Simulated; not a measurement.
# BaP2Zn2, PBE0: a self-consistent calculation at fixed positions

Program: an electronic-structure code (development build), plane waves with its own PAW datasets. The cell matches entry 7221353 of the Crystallography Open Database, at 0.980 times its volume per atom.

## Input

Lengths are in Å, energies in eV and positions fractional. Keys for the starting density, mixing and convergence are left out.

```yaml
crystal:
  lattice:
    - [0.0, 3.991358, 0.0]
    - [3.991358, 0.0, 0.0]
    - [1.995679, 1.995679, -6.56851]
  atoms:
    - { symbol: Ba, position: [0.0, 0.0, 0.0] }
    - { symbol: P, position: [0.3607, 0.3607, 0.2786] }
    - { symbol: P, position: [0.6393, 0.6393, 0.7214] }
    - { symbol: Zn, position: [0.75, 0.25, 0.5] }
    - { symbol: Zn, position: [0.25, 0.75, 0.5] }
kpoints:
  mp_grid: { grid: [3, 3, 2], shift: [0, 0, 0] }
magnetization:
  spin_polarized: false
scf:
  occupations: { method: fermi_dirac }
hamiltonian:
  pseudopotentials: { kind: paw }
  xc: pbe0
basis:
  ecutwfc: 420
```

## Result

The hybrid ran on the mesh above. Its free energy and density were then corrected to a 5×5×3 mesh, by adding the change that a PBE run showed between the two meshes.

- Free energy: -14107.8041 eV per cell, -2821.5608 eV per atom (its zero depends on the PAW datasets)
- Valence electrons: 44
- k-points at the start of the run: 8
- Spin: not polarised

Electrons near each atom are the smooth valence density's integral over a sphere (radii in Å: Ba 1.40, P 1.39, Zn 1.40). The spheres may overlap, only waves up to 11 Å⁻¹ are summed, and the values aren't ionic charges.

| Atom | Electrons |
|---|---|
| Ba 1 | 7.36 |
| P 2 | 4.64 |
| P 3 | 4.64 |
| Zn 4 | 11.36 |
| Zn 5 | 11.36 |

Long-wave Fourier components of the smooth valence density, as its integral over the cell times exp(-iG·r), in electrons:

| h k l | d, Å | Re | Im |
|---|---|---|---|
| 0 0 1 | 6.569 | -15.8 | 0.00 |
| 0 1 0 | 3.819 | 1.25 | 0.00 |
| 0 1 1 | 3.819 | 1.25 | 0.00 |
| 1 0 0 | 3.819 | 1.25 | 0.00 |
| 1 0 1 | 3.819 | 1.25 | 0.00 |
| 0 0 2 | 3.284 | 17.4 | 0.00 |
| 0 1 2 | 2.950 | 6.35 | 0.00 |
| 0 1 -1 | 2.950 | 6.35 | 0.00 |
| 1 0 2 | 2.950 | 6.35 | 0.00 |
| 1 0 -1 | 2.950 | 6.35 | 0.00 |
| 1 1 1 | 2.822 | -10.1 | 0.00 |
| 1 -1 0 | 2.822 | -10.1 | 0.00 |
| 1 1 0 | 2.593 | 17.6 | 0.00 |
| 1 1 2 | 2.593 | 17.6 | 0.00 |

This state isn't known to be the ground state.
